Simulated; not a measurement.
# CuDy, r2SCAN: a self-consistent calculation at fixed positions

Program: an electronic-structure code (development build), plane waves with its own PAW datasets. The cell matches entry 1524193 of the Crystallography Open Database, at 1.014 times its volume per atom.

## Input

Lengths are in Å, energies in eV and positions fractional. Keys for the starting density, mixing and convergence are left out.

```yaml
crystal:
  lattice:
    - [3.47633115, 0.0, 0.0]
    - [0.0, 3.47633115, 0.0]
    - [0.0, 0.0, 3.47633115]
  atoms:
    - { symbol: Cu, position: [0.0, 0.0, 0.0], spin: 1.0 }
    - { symbol: Dy, position: [0.5, 0.5, 0.5], spin: -5.0 }
kpoints:
  mp_grid: { grid: [5, 5, 5], shift: [0.0, 0.0, 0.0] }
magnetization:
  spin_polarized: true
scf:
  occupations: { method: gaussian, width: 0.0928 }
hamiltonian:
  pseudopotentials: { kind: paw }
  xc: r2scan
basis:
  ecutwfc: 500
```

## Result

- Free energy: -17249.8565 eV per cell, -8624.9283 eV per atom (its zero depends on the PAW datasets)
- Energy extrapolated to zero smearing: -17249.8505 eV per cell
- Valence electrons: 39
- k-points at the start of the run: 63 (the crystal's symmetry wasn't imposed)
- Spin: collinear
- Total spin moment of the cell: about -5.1 μB

Electrons near each atom are the smooth valence density's integral over a sphere (radii in Å: Cu 1.40, Dy 1.40). The spheres may overlap, only waves up to 11 Å⁻¹ are summed, and the values aren't ionic charges. The spin moments are the program's own, from other spheres that don't overlap.

| Atom | Electrons | Spin moment, μB |
|---|---|---|
| Cu 1 | 18.49 | -0.04 |
| Dy 2 | 17.71 | -4.86 |

Long-wave Fourier components of the smooth valence density, as its integral over the cell times exp(-iG·r), in electrons:

| h k l | d, Å | Re | Im |
|---|---|---|---|
| 0 0 1 | 3.476 | 1.74 | 0.00 |
| 0 1 0 | 3.476 | 1.75 | 0.00 |
| 1 0 0 | 3.476 | 1.74 | 0.00 |
| 0 1 1 | 2.458 | 23.8 | 0.00 |
| 0 1 -1 | 2.458 | 23.8 | 0.00 |
| 1 0 1 | 2.458 | 23.8 | 0.00 |
| 1 0 -1 | 2.458 | 23.8 | 0.00 |
| 1 1 0 | 2.458 | 23.8 | 0.00 |
| 1 -1 0 | 2.458 | 23.8 | 0.00 |
| 1 1 1 | 2.007 | 2.61 | 0.00 |
| 1 1 -1 | 2.007 | 2.62 | 0.00 |
| 1 -1 1 | 2.007 | 2.61 | 0.00 |
| 1 -1 -1 | 2.007 | 2.62 | 0.00 |
| 0 0 2 | 1.738 | 17.1 | 0.00 |

This state isn't known to be the ground state. An open f shell has many self-consistent states, and a run often ends in a higher one.
